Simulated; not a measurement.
# Rh4B4Nb4F10As2, a composed functional +U: a self-consistent calculation at fixed positions

Program: an electronic-structure code (development build), plane waves with its own PAW datasets. The cell is a stack of two films. It was generated, and needn't be a real material.

## Input

Lengths are in Å, energies in eV and positions fractional. Keys for the starting density, mixing and convergence are left out.

```yaml
crystal:
  lattice:
    - [6.546534, 0.029621, -0.120504]
    - [0.026283, 5.925236, -0.140585]
    - [-0.160835, -0.211471, 8.633104]
  atoms:
    - { symbol: Rh, position: [0.119243, 0.662307, 0.100876] }
    - { symbol: Rh, position: [0.593924, 0.866415, 0.306392] }
    - { symbol: Rh, position: [0.486209, 0.147794, 0.101403] }
    - { symbol: Rh, position: [0.981527, 0.354726, 0.314352] }
    - { symbol: B, position: [0.175978, 0.2841, 0.105178] }
    - { symbol: B, position: [0.671795, 0.229262, 0.309077] }
    - { symbol: B, position: [0.412656, 0.780776, 0.096354] }
    - { symbol: B, position: [0.910498, 0.732937, 0.305106] }
    - { symbol: Nb, position: [0.709049, 0.519706, 0.102724] }
    - { symbol: Nb, position: [0.21318, 0.985458, 0.319228] }
    - { symbol: Nb, position: [0.869204, 0.03337, 0.101305] }
    - { symbol: Nb, position: [0.38072, 0.487615, 0.310041] }
    - { symbol: F, position: [0.573967, 0.076669, 0.599386] }
    - { symbol: F, position: [0.074972, 0.578358, 0.786218] }
    - { symbol: F, position: [0.116061, 0.075873, 0.599287] }
    - { symbol: F, position: [0.609249, 0.571109, 0.794023] }
    - { symbol: F, position: [0.846749, 0.817547, 0.520375] }
    - { symbol: F, position: [0.357009, 0.564415, 0.612247] }
    - { symbol: F, position: [0.835133, 0.338868, 0.535479] }
    - { symbol: F, position: [0.338686, 0.813908, 0.888471] }
    - { symbol: F, position: [0.840887, 0.0708, 0.787506] }
    - { symbol: F, position: [0.334478, 0.323682, 0.879178] }
    - { symbol: As, position: [0.83848, 0.07702, 0.608539] }
    - { symbol: As, position: [0.349462, 0.575541, 0.797358] }
kpoints:
  mp_grid: { grid: [3, 3, 2], shift: [0.0, 0.0, 0.5] }
magnetization:
  spin_polarized: false
scf:
  occupations: { method: fermi_dirac }
  lower_state_search: "off"
hamiltonian:
  pseudopotentials: { kind: paw }
  xc: { exchange: { slater: 0.77, b88: 0.23 }, correlation: pbe }
  hubbard:
    projectors: all-electron-ortho-atomic
    sites: [{ species: Rh, l: d, u: 3.11, j: 0.43 }]
basis:
  ecutwfc: 420
```

## Result

- Free energy: -60839.3004 eV per cell, -2534.9709 eV per atom (its zero depends on the PAW datasets)
- Energy extrapolated to zero smearing: -60839.0353 eV per cell
- Valence electrons: 232
- k-points at the start of the run: 9
- Spin: not polarised

Electrons near each atom are the smooth valence density's integral over a sphere (radii in Å: Rh 1.40, B 1.15, Nb 1.40, F 0.96, As 1.40). The spheres may overlap, only waves up to 11 Å⁻¹ are summed, and the values aren't ionic charges.

| Atom | Electrons |
|---|---|
| Rh 1 | 16.65 |
| Rh 2 | 16.72 |
| Rh 3 | 16.72 |
| Rh 4 | 16.65 |
| B 5 | 2.67 |
| B 6 | 2.82 |
| B 7 | 2.91 |
| B 8 | 2.69 |
| Nb 9 | 11.35 |
| Nb 10 | 11.32 |
| Nb 11 | 11.35 |
| Nb 12 | 11.35 |
| F 13 | 6.74 |
| F 14 | 6.69 |
| F 15 | 6.69 |
| F 16 | 6.76 |
| F 17 | 6.78 |
| F 18 | 6.84 |
| F 19 | 6.77 |
| F 20 | 6.88 |
| F 21 | 6.91 |
| F 22 | 6.75 |
| As 23 | 17.89 |
| As 24 | 18.29 |

Eigenvalues of the Hubbard occupation matrices (for one spin):

- Rh 1 4d: 0.79 0.81 0.83 0.85 0.87
- Rh 2 4d: 0.79 0.80 0.82 0.85 0.87
- Rh 3 4d: 0.78 0.80 0.82 0.86 0.88
- Rh 4 4d: 0.75 0.80 0.82 0.87 0.88

Long-wave Fourier components of the smooth valence density, as its integral over the cell times exp(-iG·r), in electrons:

| h k l | d, Å | Re | Im |
|---|---|---|---|
| 0 0 1 | 8.621 | 4.85 | -27.5 |
| 1 0 0 | 6.543 | -3.63 | -0.50 |
| 0 1 0 | 5.920 | 0.41 | -0.63 |
| 1 0 -1 | 5.307 | -19.6 | -16.3 |
| 1 0 1 | 5.122 | -9.99 | -21.7 |
| 0 1 -1 | 4.993 | -14.4 | 18.5 |
| 0 1 1 | 4.774 | -19.6 | 2.15 |
| 1 1 0 | 4.407 | 19.5 | 19.2 |
| 1 -1 0 | 4.373 | -11.0 | 35.5 |
| 0 0 2 | 4.311 | -27.4 | -19.2 |
| 1 1 -1 | 4.024 | 13.7 | -16.6 |
| 1 -1 1 | 3.917 | -25.4 | -8.26 |
| 1 -1 -1 | 3.883 | 8.32 | -34.5 |
| 1 1 1 | 3.831 | -16.1 | 45.5 |

This state isn't known to be the ground state.
